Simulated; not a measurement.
# Pt3I6Cl18, BLYP: a self-consistent calculation at fixed positions

Program: an electronic-structure code (development build), plane waves with its own PAW datasets. The cell is a slab in vacuum. It was generated, and needn't be a real material.

## Input

Lengths are in Å, energies in eV and positions fractional. Keys for the starting density, mixing and convergence are left out.

```yaml
crystal:
  lattice:
    - [7.117449, 0.0, 0.0]
    - [3.469814, 5.9548, 0.0]
    - [0.0, 0.0, 32.86160905]
  atoms:
    - { symbol: Pt, position: [0.276685, 0.267919, 0.38701851] }
    - { symbol: Pt, position: [0.637855, 0.577717, 0.56944514] }
    - { symbol: Pt, position: [0.985469, 0.920076, 0.74133951] }
    - { symbol: I, position: [0.298011, 0.280799, 0.26332865] }
    - { symbol: I, position: [0.626133, 0.628099, 0.44103078] }
    - { symbol: I, position: [0.988803, 0.905719, 0.605091] }
    - { symbol: I, position: [0.998427, 0.951406, 0.34827859] }
    - { symbol: I, position: [0.29501, 0.30025, 0.52370892] }
    - { symbol: I, position: [0.632545, 0.63529, 0.696473] }
    - { symbol: Cl, position: [0.298288, 0.771417, 0.25866049] }
    - { symbol: Cl, position: [0.592515, 0.159567, 0.4289259] }
    - { symbol: Cl, position: [0.940051, 0.479559, 0.59779293] }
    - { symbol: Cl, position: [0.469968, 0.477842, 0.35272579] }
    - { symbol: Cl, position: [0.775162, 0.788547, 0.52192722] }
    - { symbol: Cl, position: [0.120173, 0.096288, 0.69777053] }
    - { symbol: Cl, position: [0.951768, 0.465278, 0.34876275] }
    - { symbol: Cl, position: [0.287225, 0.785546, 0.52882268] }
    - { symbol: Cl, position: [0.642548, 0.116515, 0.6999363] }
    - { symbol: Cl, position: [0.801412, 0.82793, 0.26881463] }
    - { symbol: Cl, position: [0.154385, 0.12354, 0.42935816] }
    - { symbol: Cl, position: [0.467731, 0.433483, 0.59936257] }
    - { symbol: Cl, position: [0.818374, 0.247057, 0.26394702] }
    - { symbol: Cl, position: [0.138161, 0.579258, 0.43435256] }
    - { symbol: Cl, position: [0.482124, 0.886295, 0.6046491] }
    - { symbol: Cl, position: [0.438196, 0.986679, 0.35029013] }
    - { symbol: Cl, position: [0.802052, 0.290741, 0.52958119] }
    - { symbol: Cl, position: [0.131676, 0.663496, 0.69942174] }
kpoints:
  mp_grid: { grid: [3, 3, 1], shift: [0.5, 0.5, 0.0] }
magnetization:
  spin_polarized: false
scf:
  occupations: { method: fermi_dirac }
  lower_state_search: "off"
hamiltonian:
  pseudopotentials: { kind: paw }
  xc: blyp
efield:
  axis: 3
  dipole_correction: true
basis:
  ecutwfc: 420
```

## Result

- Free energy: -102345.5830 eV per cell, -3790.5771 eV per atom (its zero depends on the PAW datasets)
- Energy extrapolated to zero smearing: -102344.8892 eV per cell
- Valence electrons: 282
- k-points at the start of the run: 5
- Spin: not polarised

Electrons near each atom are the smooth valence density's integral over a sphere (radii in Å: Pt 1.40, I 1.40, Cl 1.28). The spheres may overlap, only waves up to 11 Å⁻¹ are summed, and the values aren't ionic charges.

| Atom | Electrons |
|---|---|
| Pt 1 | 17.32 |
| Pt 2 | 17.55 |
| Pt 3 | 16.94 |
| I 4 | 14.75 |
| I 5 | 14.82 |
| I 6 | 14.86 |
| I 7 | 14.77 |
| I 8 | 14.84 |
| I 9 | 14.88 |
| Cl 10 | 5.92 |
| Cl 11 | 6.11 |
| Cl 12 | 6.36 |
| Cl 13 | 6.03 |
| Cl 14 | 6.05 |
| Cl 15 | 6.09 |
| Cl 16 | 6.12 |
| Cl 17 | 6.08 |
| Cl 18 | 6.05 |
| Cl 19 | 5.92 |
| Cl 20 | 6.31 |
| Cl 21 | 6.30 |
| Cl 22 | 5.91 |
| Cl 23 | 6.13 |
| Cl 24 | 6.32 |
| Cl 25 | 6.41 |
| Cl 26 | 6.32 |
| Cl 27 | 6.37 |

Long-wave Fourier components of the smooth valence density, as its integral over the cell times exp(-iG·r), in electrons:

| h k l | d, Å | Re | Im |
|---|---|---|---|
| 0 0 1 | 32.862 | -170 | -4.92 |
| 0 0 2 | 16.431 | -10.2 | 0.38 |
| 0 0 3 | 10.954 | 49.4 | 5.60 |
| 0 0 4 | 8.215 | 8.17 | -11.0 |
| 0 0 5 | 6.572 | -3.71 | 27.1 |
| 1 0 0 | 6.150 | 2.40 | -7.64 |
| 1 1 0 | 6.069 | 3.25 | -2.67 |
| 1 0 1 | 6.045 | -20.4 | 12.5 |
| 1 0 -1 | 6.045 | 41.3 | -7.20 |
| 1 1 1 | 5.968 | 15.6 | 39.9 |
| 1 1 -1 | 5.968 | -2.58 | -17.5 |
| 0 1 0 | 5.955 | -2.12 | 6.84 |
| 0 1 1 | 5.859 | -22.3 | 1.72 |
| 0 1 -1 | 5.859 | 54.5 | -6.03 |

This state isn't known to be the ground state.
